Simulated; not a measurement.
# Ti4O6, r2SCAN: a self-consistent calculation at fixed positions

Program: an electronic-structure code (development build), plane waves with its own PAW datasets. The cell is strained, with displaced atoms. It was generated, and needn't be a real material.

## Input

Lengths are in Å, energies in eV and positions fractional. Keys for the starting density, mixing and convergence are left out.

```yaml
crystal:
  lattice:
    - [5.50497512, -0.04020621, 0.00018713]
    - [2.97825737, 4.5388073, -0.05917258]
    - [3.00015693, 1.53543965, 4.22709041]
  atoms:
    - { symbol: Ti, position: [0.0957554, 0.08756109, 0.09582372], spin: 1.0 }
    - { symbol: Ti, position: [0.41590786, 0.39649498, 0.38961632], spin: 1.0 }
    - { symbol: Ti, position: [0.92040356, 0.91171019, 0.89786544], spin: 1.0 }
    - { symbol: Ti, position: [0.58590001, 0.58941511, 0.6245242], spin: 1.0 }
    - { symbol: O, position: [0.69268279, 0.78899788, 0.27680615] }
    - { symbol: O, position: [0.24924963, 0.73371567, 0.79705928] }
    - { symbol: O, position: [0.79357981, 0.24374516, 0.73727653] }
    - { symbol: O, position: [0.30297975, 0.19404919, 0.73463686] }
    - { symbol: O, position: [0.75426868, 0.27613347, 0.21053721] }
    - { symbol: O, position: [0.2146763, 0.74451031, 0.29416298] }
kpoints:
  mp_grid: { grid: [4, 4, 4], shift: [0.5, 0.5, 0.0] }
magnetization:
  spin_polarized: true
scf:
  occupations: { method: fermi_dirac, width: 0.0292 }
hamiltonian:
  pseudopotentials: { kind: paw }
  xc: r2scan
basis:
  ecutwfc: 500
```

## Result

- Free energy: -13412.2979 eV per cell, -1341.2298 eV per atom (its zero depends on the PAW datasets)
- Energy extrapolated to zero smearing: -13412.2977 eV per cell
- Valence electrons: 84
- k-points at the start of the run: 32
- Spin: collinear, with every site's spin moment under 0.01 μB

Electrons near each atom are the smooth valence density's integral over a sphere (radii in Å: Ti 1.40, O 0.95). The spheres may overlap, only waves up to 11 Å⁻¹ are summed, and the values aren't ionic charges.

| Atom | Electrons |
|---|---|
| Ti 1 | 15.48 |
| Ti 2 | 15.78 |
| Ti 3 | 15.87 |
| Ti 4 | 15.67 |
| O 5 | 6.21 |
| O 6 | 6.68 |
| O 7 | 6.51 |
| O 8 | 6.33 |
| O 9 | 6.55 |
| O 10 | 6.36 |

Long-wave Fourier components of the smooth valence density, as its integral over the cell times exp(-iG·r), in electrons:

| h k l | d, Å | Re | Im |
|---|---|---|---|
| 1 1 1 | 4.540 | 5.68 | -0.05 |
| 0 1 0 | 4.300 | 2.31 | -0.40 |
| 1 0 0 | 4.295 | -1.03 | -0.81 |
| 0 0 1 | 4.247 | 0.86 | 1.01 |
| 1 0 1 | 3.807 | 21.6 | 0.23 |
| 1 1 0 | 3.773 | 24.6 | -1.06 |
| 0 1 1 | 3.701 | 19.6 | 0.23 |
| 2 1 1 | 2.748 | -26.8 | 0.72 |
| 1 2 1 | 2.709 | -27.2 | -0.43 |
| 1 1 2 | 2.695 | -28.7 | 2.92 |
| 0 1 -1 | 2.617 | 17.8 | -0.95 |
| 1 -1 0 | 2.614 | 16.8 | -1.29 |
| 1 0 -1 | 2.579 | 18.2 | -0.32 |
| 2 1 2 | 2.351 | 1.18 | -0.06 |

This state isn't known to be the ground state.
